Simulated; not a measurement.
# YGe2Rh2, PBE: a self-consistent calculation at fixed positions

Program: an electronic-structure code (development build), plane waves with its own PAW datasets. The cell is strained, with displaced atoms. It was generated, and needn't be a real material.

## Input

Lengths are in Å, energies in eV and positions fractional. Keys for the starting density, mixing and convergence are left out.

```yaml
crystal:
  lattice:
    - [0.007477, 4.100914, -0.022995]
    - [4.11159, 0.007477, 0.002112]
    - [2.056906, 2.082797, -5.127953]
  atoms:
    - { symbol: "Y", position: [0.936155, 0.984063, 0.043054] }
    - { symbol: Ge, position: [0.391483, 0.430115, 0.233124] }
    - { symbol: Ge, position: [0.591389, 0.594927, 0.773776] }
    - { symbol: Rh, position: [0.74536, 0.228831, 0.529381] }
    - { symbol: Rh, position: [0.266212, 0.739731, 0.523121] }
kpoints:
  mp_grid: { grid: [5, 5, 4], shift: [0.5, 0.5, 0.0] }
magnetization:
  spin_polarized: false
scf:
  occupations: { method: fermi_dirac }
  lower_state_search: "off"
hamiltonian:
  pseudopotentials: { kind: paw }
  xc: pbe
basis:
  ecutwfc: 420
```

## Result

- Free energy: -25248.1708 eV per cell, -5049.6342 eV per atom (its zero depends on the PAW datasets)
- Energy extrapolated to zero smearing: -25248.1295 eV per cell
- Valence electrons: 73
- k-points at the start of the run: 51
- Spin: not polarised

Electrons near each atom are the smooth valence density's integral over a sphere (radii in Å: Y 1.40, Ge 1.40, Rh 1.40). The spheres may overlap, only waves up to 11 Å⁻¹ are summed, and the values aren't ionic charges.

| Atom | Electrons |
|---|---|
| Y 1 | 8.90 |
| Ge 2 | 13.38 |
| Ge 3 | 13.60 |
| Rh 4 | 16.44 |
| Rh 5 | 16.51 |

Long-wave Fourier components of the smooth valence density, as its integral over the cell times exp(-iG·r), in electrons:

| h k l | d, Å | Re | Im |
|---|---|---|---|
| 0 0 1 | 5.117 | -17.4 | 2.47 |
| 1 0 1 | 3.821 | -7.20 | 0.20 |
| 0 1 0 | 3.817 | -11.4 | 2.23 |
| 0 1 1 | 3.814 | -6.86 | 0.22 |
| 1 0 0 | 3.792 | -13.2 | 1.72 |
| 1 1 1 | 2.909 | 2.29 | 2.46 |
| 1 -1 0 | 2.898 | 2.82 | 6.83 |
| 1 0 2 | 2.637 | 15.2 | -0.31 |
| 0 1 -1 | 2.627 | 9.86 | 0.94 |
| 0 1 2 | 2.624 | 16.5 | -3.40 |
| 1 0 -1 | 2.608 | 13.5 | 3.58 |
| 0 0 2 | 2.559 | 3.94 | -7.42 |
| 1 1 2 | 2.537 | 18.8 | -4.78 |
| 1 -1 1 | 2.531 | 25.6 | -4.82 |

This state isn't known to be the ground state.
